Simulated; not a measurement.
# U, HSE06: a self-consistent calculation at fixed positions

Program: an electronic-structure code (development build), plane waves with its own PAW datasets. The cell is a known structure type with other elements put in, at an estimated volume. It was generated, and needn't be a real material.

## Input

Lengths are in Å, energies in eV and positions fractional. Keys for the starting density, mixing and convergence are left out.

```yaml
crystal:
  lattice:
    - [-1.884411, 1.884411, 1.884411]
    - [1.884411, -1.884411, 1.884411]
    - [1.884411, 1.884411, -1.884411]
  atoms:
    - { symbol: U, position: [0.0, 0.0, 0.0] }
kpoints:
  mp_grid: { grid: [4, 4, 4], shift: [0, 0, 0] }
magnetization:
  spin_polarized: false
scf:
  occupations: { method: fermi_dirac }
hamiltonian:
  pseudopotentials: { kind: paw }
  xc: hse06
basis:
  ecutwfc: 420
```

## Result

The hybrid ran on the mesh above. Its free energy and density were then corrected to a 7×7×7 mesh, by adding the change that a PBE run showed between the two meshes.

- Free energy: -14088.4771 eV per cell, -14088.4771 eV per atom (its zero depends on the PAW datasets)
- Valence electrons: 14
- k-points at the start of the run: 8
- Spin: not polarised

Electrons near each atom are the smooth valence density's integral over a sphere (radii in Å: U 1.40). The spheres may overlap, only waves up to 11 Å⁻¹ are summed, and the values aren't ionic charges.

| Atom | Electrons |
|---|---|
| U 1 | 10.92 |

Long-wave Fourier components of the smooth valence density, as the integral over the cell of the density times exp(-iG·r), in electrons:

| h k l | d, Å | Re | Im |
|---|---|---|---|
| 1 0 0 | 2.665 | 4.19 | 0.00 |
| 0 0 1 | 2.665 | 4.19 | 0.00 |
| 0 1 0 | 2.665 | 4.19 | 0.00 |
| 0 1 -1 | 2.665 | 4.19 | 0.00 |
| 1 0 -1 | 2.665 | 4.19 | 0.00 |
| 1 -1 0 | 2.665 | 4.19 | 0.00 |
| 1 1 -1 | 1.884 | 1.54 | 0.00 |
| 1 -1 1 | 1.884 | 1.54 | 0.00 |
| 1 -1 -1 | 1.884 | 1.54 | 0.00 |
| 1 0 1 | 1.539 | 0.36 | 0.00 |
| 1 1 0 | 1.539 | 0.36 | 0.00 |
| 1 1 -2 | 1.539 | 0.36 | 0.00 |
| 2 0 -1 | 1.539 | 0.36 | 0.00 |
| 0 1 1 | 1.539 | 0.36 | 0.00 |

This state isn't known to be the ground state.
